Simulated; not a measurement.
# K4O6Pb4, a composed functional: a self-consistent calculation at fixed positions

Program: an electronic-structure code (development build), plane waves with its own PAW datasets. The cell matches entry 1527769 of the Crystallography Open Database, at 0.973 times its volume per atom.

## Input

Lengths are in Å, energies in eV and positions fractional. Keys for the starting density, mixing and convergence are left out.

```yaml
crystal:
  lattice:
    - [-4.170635, 4.170635, 4.170635]
    - [4.170635, -4.170635, 4.170635]
    - [4.170635, 4.170635, -4.170635]
  atoms:
    - { symbol: K, position: [0.0464, 0.0464, 0.0464] }
    - { symbol: K, position: [0.5, 0.0, 0.4536] }
    - { symbol: K, position: [0.4536, 0.5, 0.0] }
    - { symbol: K, position: [0.0, 0.4536, 0.5] }
    - { symbol: O, position: [0.25, 0.5387, 0.2887] }
    - { symbol: O, position: [0.75, 0.9613, 0.2113] }
    - { symbol: O, position: [0.2887, 0.25, 0.5387] }
    - { symbol: O, position: [0.2113, 0.75, 0.9613] }
    - { symbol: O, position: [0.5387, 0.2887, 0.25] }
    - { symbol: O, position: [0.9613, 0.2113, 0.75] }
    - { symbol: Pb, position: [0.5124, 0.5124, 0.5124] }
    - { symbol: Pb, position: [0.5, 0.0, 0.9876] }
    - { symbol: Pb, position: [0.9876, 0.5, 0.0] }
    - { symbol: Pb, position: [0.0, 0.9876, 0.5] }
kpoints:
  mp_grid: { grid: [3, 3, 3], shift: [0.5, 0.5, 0.5] }
magnetization:
  spin_polarized: false
scf:
  occupations: { method: fermi_dirac }
  lower_state_search: "off"
hamiltonian:
  pseudopotentials: { kind: paw }
  xc: { exchange: r2scan, correlation: pbe }
basis:
  ecutwfc: 500
```

## Result

- Free energy: -57262.5246 eV per cell, -4090.1803 eV per atom (its zero depends on the PAW datasets)
- Energy extrapolated to zero smearing: -57262.5246 eV per cell
- Valence electrons: 128
- k-points at the start of the run: 4
- Spin: not polarised

Electrons near each atom are the smooth valence density's integral over a sphere (radii in Å: K 1.40, O 0.95, Pb 1.40). The spheres may overlap, only waves up to 11 Å⁻¹ are summed, and the values aren't ionic charges.

| Atom | Electrons |
|---|---|
| K 1 | 7.88 |
| K 2 | 7.88 |
| K 3 | 7.88 |
| K 4 | 7.88 |
| O 5 | 5.70 |
| O 6 | 5.70 |
| O 7 | 5.70 |
| O 8 | 5.70 |
| O 9 | 5.70 |
| O 10 | 5.70 |
| Pb 11 | 12.12 |
| Pb 12 | 12.12 |
| Pb 13 | 12.12 |
| Pb 14 | 12.12 |

Long-wave Fourier components of the smooth valence density, as its integral over the cell times exp(-iG·r), in electrons:

| h k l | d, Å | Re | Im |
|---|---|---|---|
| 0 0 1 | 5.898 | 0.00 | -10.8 |
| 0 1 0 | 5.898 | 0.00 | -10.8 |
| 0 1 -1 | 5.898 | 0.00 | 10.8 |
| 1 0 0 | 5.898 | 0.00 | -10.8 |
| 1 0 -1 | 5.898 | 0.00 | -10.8 |
| 1 -1 0 | 5.898 | 0.00 | 10.8 |
| 1 1 -1 | 4.171 | -23.7 | 0.00 |
| 1 -1 1 | 4.171 | -23.7 | 0.00 |
| 1 -1 -1 | 4.171 | -23.7 | 0.00 |
| 0 1 1 | 3.405 | 3.46 | 7.46 |
| 0 1 -2 | 3.405 | 3.46 | 7.46 |
| 0 2 -1 | 3.405 | -3.46 | 7.46 |
| 1 0 1 | 3.405 | 3.46 | 7.46 |
| 1 0 -2 | 3.405 | -3.46 | -7.46 |

This state isn't known to be the ground state.
